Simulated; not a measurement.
# SrP2, a composed functional: a self-consistent calculation at fixed positions

Program: an electronic-structure code (development build), plane waves with its own PAW datasets. The cell is a known structure type with other elements put in, then strained and with its atoms displaced. It was generated, and needn't be a real material.

## Input

Lengths are in Å, energies in eV and positions fractional. Keys for the starting density, mixing and convergence are left out.

```yaml
crystal:
  lattice:
    - [-0.149478, 3.040207, 2.998796]
    - [3.08535, -0.121428, 2.970746]
    - [3.051197, 2.978005, -0.087275]
  atoms:
    - { symbol: Sr, position: [0.028371, 0.945991, 0.030372] }
    - { symbol: P, position: [0.265838, 0.238626, 0.248921] }
    - { symbol: P, position: [0.725693, 0.790641, 0.760428] }
kpoints:
  mp_grid: { grid: [5, 5, 5], shift: [0.5, 0.5, 0.0] }
magnetization:
  spin_polarized: false
scf:
  occupations: { method: fermi_dirac }
  lower_state_search: "off"
hamiltonian:
  pseudopotentials: { kind: paw }
  xc: { exchange: { rpbe: 0.57, b88: 0.43 }, correlation: lyp }
basis:
  ecutwfc: 420
```

## Result

- Free energy: -5069.5671 eV per cell, -1689.8557 eV per atom (its zero depends on the PAW datasets)
- Energy extrapolated to zero smearing: -5069.5355 eV per cell
- Valence electrons: 20
- k-points at the start of the run: 63
- Spin: not polarised

Electrons near each atom are the smooth valence density's integral over a sphere (radii in Å: Sr 1.40, P 1.39). The spheres may overlap, only waves up to 11 Å⁻¹ are summed, and the values aren't ionic charges.

| Atom | Electrons |
|---|---|
| Sr 1 | 8.65 |
| P 2 | 4.45 |
| P 3 | 4.48 |

Long-wave Fourier components of the smooth valence density, as its integral over the cell times exp(-iG·r), in electrons:

| h k l | d, Å | Re | Im |
|---|---|---|---|
| 1 0 0 | 3.644 | 5.06 | -1.05 |
| 0 1 0 | 3.602 | 6.16 | 1.84 |
| 0 0 1 | 3.552 | 5.69 | -1.08 |
| 1 1 1 | 3.419 | 5.05 | -0.13 |
| 0 1 1 | 3.137 | 1.07 | 1.21 |
| 1 0 1 | 3.065 | 0.74 | -1.74 |
| 1 1 0 | 3.026 | 1.02 | 1.00 |
| 1 -1 0 | 2.261 | 3.99 | -1.29 |
| 1 0 -1 | 2.221 | 4.20 | 0.11 |
| 0 1 -1 | 2.177 | 3.60 | 1.33 |
| 1 2 1 | 2.138 | 3.56 | 0.61 |
| 2 1 1 | 2.131 | 3.64 | -0.62 |
| 1 1 2 | 2.130 | 3.59 | -0.71 |
| 1 -1 -1 | 1.931 | 2.13 | -0.62 |

This state isn't known to be the ground state.
